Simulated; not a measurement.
# Pb4As2O14Cl4I4Sr4Bi4, a composed functional: a self-consistent calculation at fixed positions

Program: an electronic-structure code (development build), plane waves with its own PAW datasets. The cell is a stack of two films. It was generated, and needn't be a real material.

## Input

Lengths are in Å, energies in eV and positions fractional. Keys for the starting density, mixing and convergence are left out.

```yaml
crystal:
  lattice:
    - [6.260476, -0.11875, 0.050555]
    - [-0.111428, 5.959086, -0.053499]
    - [0.196054, -0.221105, 23.748866]
  atoms:
    - { symbol: Pb, position: [0.182793, 0.655398, 0.082724] }
    - { symbol: Pb, position: [0.604078, 0.152011, 0.130333] }
    - { symbol: Pb, position: [0.416941, 0.653338, 0.242365] }
    - { symbol: Pb, position: [0.353472, 0.152303, 0.374589] }
    - { symbol: As, position: [0.673048, 0.654336, 0.030544] }
    - { symbol: As, position: [0.115899, 0.15483, 0.182204] }
    - { symbol: O, position: [0.626284, 0.656103, 0.357461] }
    - { symbol: O, position: [0.143774, 0.150579, 0.258913] }
    - { symbol: O, position: [0.489967, 0.414076, 0.046556] }
    - { symbol: O, position: [0.293346, 0.915594, 0.166558] }
    - { symbol: O, position: [0.296758, 0.389929, 0.166827] }
    - { symbol: O, position: [0.493987, 0.881991, 0.04581] }
    - { symbol: Cl, position: [0.125461, 0.648346, 0.3485] }
    - { symbol: Cl, position: [0.65254, 0.152294, 0.267516] }
    - { symbol: Cl, position: [0.780573, 0.654923, 0.169782] }
    - { symbol: Cl, position: [0.01335, 0.151399, 0.043176] }
    - { symbol: I, position: [0.444227, 0.965507, 0.469781] }
    - { symbol: I, position: [0.453394, 0.463399, 0.74944] }
    - { symbol: I, position: [0.945587, 0.474757, 0.464689] }
    - { symbol: I, position: [0.947711, 0.965406, 0.741772] }
    - { symbol: O, position: [0.700421, 0.712587, 0.603836] }
    - { symbol: O, position: [0.69896, 0.217691, 0.885182] }
    - { symbol: O, position: [0.200999, 0.220906, 0.606073] }
    - { symbol: O, position: [0.203573, 0.714565, 0.88536] }
    - { symbol: O, position: [0.697919, 0.213672, 0.605482] }
    - { symbol: O, position: [0.702788, 0.726929, 0.885409] }
    - { symbol: O, position: [0.199846, 0.713141, 0.60678] }
    - { symbol: O, position: [0.201392, 0.212083, 0.886114] }
    - { symbol: Sr, position: [0.45262, 0.970909, 0.659465] }
    - { symbol: Sr, position: [0.444697, 0.466802, 0.937333] }
    - { symbol: Sr, position: [0.948852, 0.964323, 0.552958] }
    - { symbol: Sr, position: [0.948802, 0.466919, 0.832953] }
    - { symbol: Bi, position: [0.447141, 0.463985, 0.565126] }
    - { symbol: Bi, position: [0.444094, 0.967047, 0.843322] }
    - { symbol: Bi, position: [0.946337, 0.464909, 0.647492] }
    - { symbol: Bi, position: [0.946633, 0.964691, 0.92671] }
kpoints:
  mp_grid: { grid: [3, 3, 1], shift: [0.0, 0.5, 0.5] }
magnetization:
  spin_polarized: false
scf:
  occupations: { method: fermi_dirac, width: 0.0258 }
  lower_state_search: "off"
hamiltonian:
  pseudopotentials: { kind: paw }
  xc: { exchange: r2scan, correlation: pbe }
basis:
  ecutwfc: 500
```

## Result

- Free energy: -163676.7436 eV per cell, -4546.5762 eV per atom (its zero depends on the PAW datasets)
- Energy extrapolated to zero smearing: -163676.7156 eV per cell
- Valence electrons: 366
- k-points at the start of the run: 5
- Spin: not polarised

Electrons near each atom are the smooth valence density's integral over a sphere (radii in Å: Pb 1.40, As 1.40, O 0.95, Cl 1.28, I 1.40, Sr 1.40, Bi 1.40). The spheres may overlap, only waves up to 11 Å⁻¹ are summed, and the values aren't ionic charges.

| Atom | Electrons |
|---|---|
| Pb 1 | 11.72 |
| Pb 2 | 11.70 |
| Pb 3 | 11.68 |
| Pb 4 | 11.78 |
| As 5 | 14.50 |
| As 6 | 14.83 |
| O 7 | 5.22 |
| O 8 | 5.53 |
| O 9 | 5.65 |
| O 10 | 5.67 |
| O 11 | 5.71 |
| O 12 | 5.63 |
| Cl 13 | 6.09 |
| Cl 14 | 6.13 |
| Cl 15 | 6.20 |
| Cl 16 | 6.22 |
| I 17 | 15.21 |
| I 18 | 15.13 |
| I 19 | 15.05 |
| I 20 | 15.13 |
| O 21 | 5.63 |
| O 22 | 5.63 |
| O 23 | 5.64 |
| O 24 | 5.64 |
| O 25 | 5.64 |
| O 26 | 5.64 |
| O 27 | 5.63 |
| O 28 | 5.64 |
| Sr 29 | 8.03 |
| Sr 30 | 8.10 |
| Sr 31 | 8.03 |
| Sr 32 | 8.03 |
| Bi 33 | 12.52 |
| Bi 34 | 12.50 |
| Bi 35 | 12.51 |
| Bi 36 | 12.54 |

Long-wave Fourier components of the smooth valence density, as its integral over the cell times exp(-iG·r), in electrons:

| h k l | d, Å | Re | Im |
|---|---|---|---|
| 0 0 1 | 23.744 | 15.2 | 15.8 |
| 0 0 2 | 11.872 | 6.85 | -27.9 |
| 0 0 3 | 7.915 | -26.0 | 15.0 |
| 1 0 0 | 6.257 | -25.0 | -21.0 |
| 1 0 1 | 6.074 | -27.2 | 19.2 |
| 1 0 -1 | 6.027 | 17.9 | -7.74 |
| 0 1 0 | 5.955 | 0.19 | 0.73 |
| 0 0 4 | 5.936 | -32.5 | 3.55 |
| 0 1 -1 | 5.801 | 13.8 | 14.2 |
| 0 1 1 | 5.752 | 1.86 | 6.67 |
| 1 0 2 | 5.571 | -3.84 | 14.8 |
| 1 0 -2 | 5.499 | -2.80 | 19.8 |
| 0 1 -2 | 5.362 | -5.19 | 1.41 |
| 0 1 2 | 5.285 | -15.8 | 28.8 |

This state isn't known to be the ground state.
